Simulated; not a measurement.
# AuCrS2, PBE: a self-consistent calculation at fixed positions

Program: an electronic-structure code (development build), plane waves with its own PAW datasets. The cell is strained, with displaced atoms. It was generated, and needn't be a real material.

## Input

Lengths are in Å, energies in eV and positions fractional. Keys for the starting density, mixing and convergence are left out.

```yaml
crystal:
  lattice:
    - [1.783577, 3.056166, 0.002675]
    - [-1.77118, 3.049008, -0.002897]
    - [-1.763865, 1.013684, 7.228617]
  atoms:
    - { symbol: Au, position: [0.796649, 0.355246, 0.513632] }
    - { symbol: Cr, position: [0.266236, 0.329538, 0.998401] }
    - { symbol: S, position: [0.935489, 0.074963, 0.81358] }
    - { symbol: S, position: [0.756701, 0.548404, 0.176693] }
kpoints:
  mp_grid: { grid: [6, 6, 3], shift: [0.0, 0.5, 0.0] }
magnetization:
  spin_polarized: false
scf:
  occupations: { method: fermi_dirac }
  lower_state_search: "off"
hamiltonian:
  pseudopotentials: { kind: paw }
  xc: pbe
basis:
  ecutwfc: 420
```

## Result

- Free energy: -18331.7760 eV per cell, -4582.9440 eV per atom (its zero depends on the PAW datasets)
- Energy extrapolated to zero smearing: -18331.6854 eV per cell
- Valence electrons: 45
- k-points at the start of the run: 54
- Spin: not polarised

Electrons near each atom are the smooth valence density's integral over a sphere (radii in Å: Au 1.40, Cr 1.40, S 1.32). The spheres may overlap, only waves up to 11 Å⁻¹ are summed, and the values aren't ionic charges.

| Atom | Electrons |
|---|---|
| Au 1 | 17.89 |
| Cr 2 | 13.50 |
| S 3 | 5.59 |
| S 4 | 5.44 |

Long-wave Fourier components of the smooth valence density, as its integral over the cell times exp(-iG·r), in electrons:

| h k l | d, Å | Re | Im |
|---|---|---|---|
| 0 0 1 | 7.231 | -0.09 | 1.75 |
| 0 0 2 | 3.616 | 19.3 | -2.39 |
| 1 0 0 | 3.048 | 5.07 | 5.60 |
| 0 1 1 | 3.035 | 5.14 | 4.63 |
| 1 1 0 | 3.023 | 0.72 | -6.90 |
| 1 0 -1 | 2.958 | -3.74 | -21.0 |
| 0 1 0 | 2.953 | -11.6 | -17.6 |
| 1 1 1 | 2.938 | -14.8 | 16.9 |
| 1 0 1 | 2.680 | -2.74 | -15.4 |
| 0 1 2 | 2.666 | -10.6 | -11.4 |
| 1 1 -1 | 2.660 | -11.7 | 9.40 |
| 0 1 -1 | 2.507 | -0.04 | -1.90 |
| 1 0 -2 | 2.507 | -1.85 | -1.08 |
| 1 1 2 | 2.497 | -4.77 | -1.48 |

This state isn't known to be the ground state.
